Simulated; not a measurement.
# Ge4Ru2Tb4, r2SCAN: a self-consistent calculation at fixed positions

Program: an electronic-structure code (development build), plane waves with its own PAW datasets. The cell matches entry 1525704 of the Crystallography Open Database, at 1.039 times its volume per atom.

## Input

Lengths are in Å, energies in eV and positions fractional. Keys for the starting density, mixing and convergence are left out.

```yaml
crystal:
  lattice:
    - [5.45822061, 2.16318421, 0.0]
    - [5.45822061, -2.16318421, 0.0]
    - [4.91028686, 0.0, -9.06927018]
  atoms:
    - { symbol: Ge, position: [0.1442, 0.1442, 0.9404] }
    - { symbol: Ge, position: [0.8558, 0.8558, 0.0596] }
    - { symbol: Ru, position: [0.7728, 0.7728, 0.869] }
    - { symbol: Ru, position: [0.2272, 0.2272, 0.131] }
    - { symbol: Tb, position: [0.3138, 0.3138, 0.6144] }
    - { symbol: Tb, position: [0.6862, 0.6862, 0.3856] }
    - { symbol: Tb, position: [0.5027, 0.5027, 0.8259] }
    - { symbol: Tb, position: [0.4973, 0.4973, 0.1741] }
    - { symbol: Ge, position: [0.0056, 0.0056, 0.6278] }
    - { symbol: Ge, position: [0.9944, 0.9944, 0.3722] }
kpoints:
  mp_grid: { grid: [5, 5, 2], shift: [0.0, 0.0, 0.0] }
magnetization:
  spin_polarized: false
scf:
  occupations: { method: cold, width: 0.0289 }
hamiltonian:
  pseudopotentials: { kind: paw }
  xc: r2scan
basis:
  ecutwfc: 500
```

## Result

- Free energy: -68806.0179 eV per cell, -6880.6018 eV per atom (its zero depends on the PAW datasets)
- Energy extrapolated to zero smearing: -68806.0170 eV per cell
- Valence electrons: 164
- k-points at the start of the run: 26 (the crystal's symmetry wasn't imposed)
- Spin: not polarised

Electrons near each atom are the smooth valence density's integral over a sphere (radii in Å: Ge 1.40, Ru 1.40, Tb 1.40). The spheres may overlap, only waves up to 11 Å⁻¹ are summed, and the values aren't ionic charges.

| Atom | Electrons |
|---|---|
| Ge 1 | 13.27 |
| Ge 2 | 13.27 |
| Ru 3 | 15.23 |
| Ru 4 | 15.23 |
| Tb 5 | 16.77 |
| Tb 6 | 16.77 |
| Tb 7 | 16.81 |
| Tb 8 | 16.81 |
| Ge 9 | 13.11 |
| Ge 10 | 13.11 |

Long-wave Fourier components of the smooth valence density, as its integral over the cell times exp(-iG·r), in electrons:

| h k l | d, Å | Re | Im |
|---|---|---|---|
| 0 0 1 | 9.069 | 16.4 | 0.00 |
| 1 1 1 | 5.448 | -19.1 | 0.00 |
| 1 1 0 | 4.800 | 2.35 | 0.00 |
| 1 1 2 | 4.551 | 5.71 | 0.00 |
| 0 0 2 | 4.535 | 1.00 | 0.00 |
| 0 1 0 | 3.944 | 0.88 | 0.00 |
| 1 0 0 | 3.944 | 0.88 | 0.00 |
| 0 1 1 | 3.907 | 1.02 | 0.00 |
| 1 0 1 | 3.907 | 1.02 | 0.00 |
| 1 1 -1 | 3.594 | -0.94 | 0.00 |
| 1 1 3 | 3.386 | -4.95 | 0.00 |
| 0 1 -1 | 3.383 | -10.4 | 0.01 |
| 1 0 -1 | 3.383 | -10.4 | -0.01 |
| 0 1 2 | 3.314 | -12.3 | 0.00 |

This state isn't known to be the ground state.
